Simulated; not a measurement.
# Nd2C4, PBE: a self-consistent calculation at fixed positions

Program: an electronic-structure code (development build), plane waves with its own PAW datasets. The cell is a known structure type with other elements put in, at an estimated volume. It was generated, and needn't be a real material.

## Input

Lengths are in Å, energies in eV and positions fractional. Keys for the starting density, mixing and convergence are left out.

```yaml
crystal:
  lattice:
    - [0.0, 3.87401259, 0.0]
    - [7.74802517, 0.0, 0.0]
    - [1.9370068, 1.9370068, -3.21821323]
  atoms:
    - { symbol: Nd, position: [0.0, 0.0, 0.0] }
    - { symbol: Nd, position: [0.0, 0.5, 0.0] }
    - { symbol: C, position: [0.395, 0.1975, 0.21] }
    - { symbol: C, position: [0.395, 0.6975, 0.21] }
    - { symbol: C, position: [0.605, 0.3025, 0.79] }
    - { symbol: C, position: [0.605, 0.8025, 0.79] }
kpoints:
  mp_grid: { grid: [5, 3, 6], shift: [0.5, 0.0, 0.5] }
magnetization:
  spin_polarized: true
scf:
  occupations: { method: gaussian, width: 0.2734 }
hamiltonian:
  pseudopotentials: { kind: paw }
  xc: pbe
basis:
  ecutwfc: 420
```

## Result

- Free energy: -15666.4736 eV per cell, -2611.0789 eV per atom (its zero depends on the PAW datasets)
- Energy extrapolated to zero smearing: -15666.3546 eV per cell
- Valence electrons: 44
- k-points at the start of the run: 45
- Spin: collinear
- Total spin moment of the cell: about 6.7 μB

Electrons near each atom are the smooth valence density's integral over a sphere (radii in Å: Nd 1.40, C 1.06). The spheres may overlap, only waves up to 11 Å⁻¹ are summed, and the values aren't ionic charges. The spin moments are the program's own, from other spheres that don't overlap.

| Atom | Electrons | Spin moment, μB |
|---|---|---|
| Nd 1 | 11.52 | 3.08 |
| Nd 2 | 11.52 | 3.08 |
| C 3 | 4.06 | -0.01 |
| C 4 | 4.06 | -0.01 |
| C 5 | 4.06 | -0.01 |
| C 6 | 4.06 | -0.01 |

Long-wave Fourier components of the smooth valence density, as its integral over the cell times exp(-iG·r), in electrons:

| h k l | d, Å | Re | Im |
|---|---|---|---|
| 0 2 1 | 3.319 | 6.58 | 0.00 |
| 1 0 0 | 3.319 | 6.58 | 0.00 |
| 1 0 1 | 3.319 | 6.58 | 0.00 |
| 0 2 0 | 3.319 | 6.58 | 0.00 |
| 0 0 1 | 3.218 | 16.3 | 0.00 |
| 1 2 1 | 2.739 | 20.4 | 0.00 |
| 1 -2 0 | 2.739 | 20.4 | 0.00 |
| 1 2 2 | 2.086 | 8.33 | 0.00 |
| 1 -2 -1 | 2.086 | 8.33 | 0.00 |
| 1 2 0 | 2.086 | 8.33 | 0.00 |
| 1 -2 1 | 2.086 | 8.33 | 0.00 |
| 2 0 1 | 1.937 | 10.3 | 0.00 |
| 0 4 1 | 1.937 | 10.4 | 0.00 |
| 0 2 2 | 1.877 | 6.84 | 0.00 |

This state isn't known to be the ground state. An open f shell has many self-consistent states, and a run often ends in a higher one.
